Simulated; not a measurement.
# RhTe2, PBE: a self-consistent calculation at fixed positions

Program: an electronic-structure code (development build), plane waves with its own PAW datasets. The cell is disordered. It was generated, and needn't be a real material.

## Input

Lengths are in Å, energies in eV and positions fractional. Keys for the starting density, mixing and convergence are left out.

```yaml
crystal:
  lattice:
    - [4.548728, -0.005574, -0.310821]
    - [0.101461, 4.602868, -0.252048]
    - [0.996182, -0.383138, 3.914892]
  atoms:
    - { symbol: Rh, position: [0.37372, 0.572775, 0.499197] }
    - { symbol: Te, position: [0.81109, 0.710881, 0.958954] }
    - { symbol: Te, position: [0.896217, 0.151885, 0.498386] }
kpoints:
  mp_grid: { grid: [4, 4, 5], shift: [0.5, 0.0, 0.0] }
magnetization:
  spin_polarized: false
scf:
  occupations: { method: fermi_dirac }
  lower_state_search: "off"
hamiltonian:
  pseudopotentials: { kind: paw }
  xc: pbe
basis:
  ecutwfc: 420
```

## Result

- Free energy: -20361.4790 eV per cell, -6787.1597 eV per atom (its zero depends on the PAW datasets)
- Energy extrapolated to zero smearing: -20361.4386 eV per cell
- Valence electrons: 49
- k-points at the start of the run: 40
- Spin: not polarised

Electrons near each atom are the smooth valence density's integral over a sphere (radii in Å: Rh 1.40, Te 1.40). The spheres may overlap, only waves up to 11 Å⁻¹ are summed, and the values aren't ionic charges.

| Atom | Electrons |
|---|---|
| Rh 1 | 15.93 |
| Te 2 | 14.05 |
| Te 3 | 14.03 |

Long-wave Fourier components of the smooth valence density, as its integral over the cell times exp(-iG·r), in electrons:

| h k l | d, Å | Re | Im |
|---|---|---|---|
| 0 1 0 | 4.558 | -8.24 | 7.92 |
| 1 0 0 | 4.480 | 4.60 | 8.89 |
| 0 0 1 | 3.948 | -13.2 | 2.72 |
| 1 1 0 | 3.280 | 10.5 | 2.20 |
| 1 0 1 | 3.277 | 1.36 | 12.0 |
| 0 1 -1 | 3.231 | 4.63 | 13.0 |
| 1 -1 0 | 3.116 | 10.9 | 14.4 |
| 0 1 1 | 2.787 | -0.33 | 10.4 |
| 1 -1 1 | 2.776 | 5.37 | -21.4 |
| 1 0 -1 | 2.723 | 5.19 | 8.65 |
| 1 1 1 | 2.559 | -24.4 | -1.72 |
| 1 1 -1 | 2.488 | -23.0 | 2.49 |
| 0 2 0 | 2.279 | -3.65 | -16.4 |
| 2 0 0 | 2.240 | -3.28 | 19.4 |

This state isn't known to be the ground state.
